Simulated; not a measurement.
# Pr2Fe2Si4, r2SCAN: a self-consistent calculation at fixed positions

Program: an electronic-structure code (development build), plane waves with its own PAW datasets. The cell matches entry 1008440 of the Crystallography Open Database, at 1.045 times its volume per atom.

## Input

Lengths are in Å, energies in eV and positions fractional. Keys for the starting density, mixing and convergence are left out.

```yaml
crystal:
  lattice:
    - [2.08162078, 8.64509338, 0.0]
    - [2.08162078, -8.64509338, 0.0]
    - [0.0, 0.0, -4.0749642]
  atoms:
    - { symbol: Pr, position: [0.1044, 0.8956, 0.75] }
    - { symbol: Pr, position: [0.8956, 0.1044, 0.25] }
    - { symbol: Fe, position: [0.7509, 0.2491, 0.75] }
    - { symbol: Fe, position: [0.2491, 0.7509, 0.25] }
    - { symbol: Si, position: [0.4646, 0.5354, 0.75] }
    - { symbol: Si, position: [0.5354, 0.4646, 0.25] }
    - { symbol: Si, position: [0.3195, 0.6805, 0.75] }
    - { symbol: Si, position: [0.6805, 0.3195, 0.25] }
kpoints:
  mp_grid: { grid: [5, 5, 5], shift: [0.0, 0.0, 0.0] }
magnetization:
  spin_polarized: false
scf:
  occupations: { method: tetrahedron }
  lower_state_search: standard
hamiltonian:
  pseudopotentials: { kind: paw }
  xc: r2scan
basis:
  ecutwfc: 500
```

## Result

- Free energy: -25426.6249 eV per cell, -3178.3281 eV per atom (its zero depends on the PAW datasets)
- Valence electrons: 74
- k-points at the start of the run: 27
- Spin: not polarised

Electrons near each atom are the smooth valence density's integral over a sphere (radii in Å: Pr 1.40, Fe 1.40, Si 1.40). The spheres may overlap, only waves up to 11 Å⁻¹ are summed, and the values aren't ionic charges.

| Atom | Electrons |
|---|---|
| Pr 1 | 10.38 |
| Pr 2 | 10.38 |
| Fe 3 | 15.87 |
| Fe 4 | 15.87 |
| Si 5 | 3.53 |
| Si 6 | 3.53 |
| Si 7 | 3.62 |
| Si 8 | 3.62 |

Long-wave Fourier components of the smooth valence density, as its integral over the cell times exp(-iG·r), in electrons:

| h k l | d, Å | Re | Im |
|---|---|---|---|
| 1 -1 0 | 8.645 | -23.0 | 0.00 |
| 2 -2 0 | 4.322 | 14.6 | 0.00 |
| 0 1 0 | 4.048 | 7.05 | 0.00 |
| 1 0 0 | 4.048 | 7.05 | 0.00 |
| 1 -1 1 | 3.686 | 9.40 | 0.00 |
| 1 -1 -1 | 3.686 | -9.40 | 0.00 |
| 1 -2 0 | 3.375 | -4.89 | 0.00 |
| 2 -1 0 | 3.375 | -4.89 | 0.00 |
| 2 -2 1 | 2.965 | 6.26 | 0.00 |
| 2 -2 -1 | 2.965 | -6.26 | 0.00 |
| 3 -3 0 | 2.882 | -27.4 | 0.00 |
| 0 1 1 | 2.872 | 14.0 | 0.00 |
| 0 1 -1 | 2.872 | -14.0 | 0.00 |
| 1 0 1 | 2.872 | -14.0 | 0.00 |

This state isn't known to be the ground state.
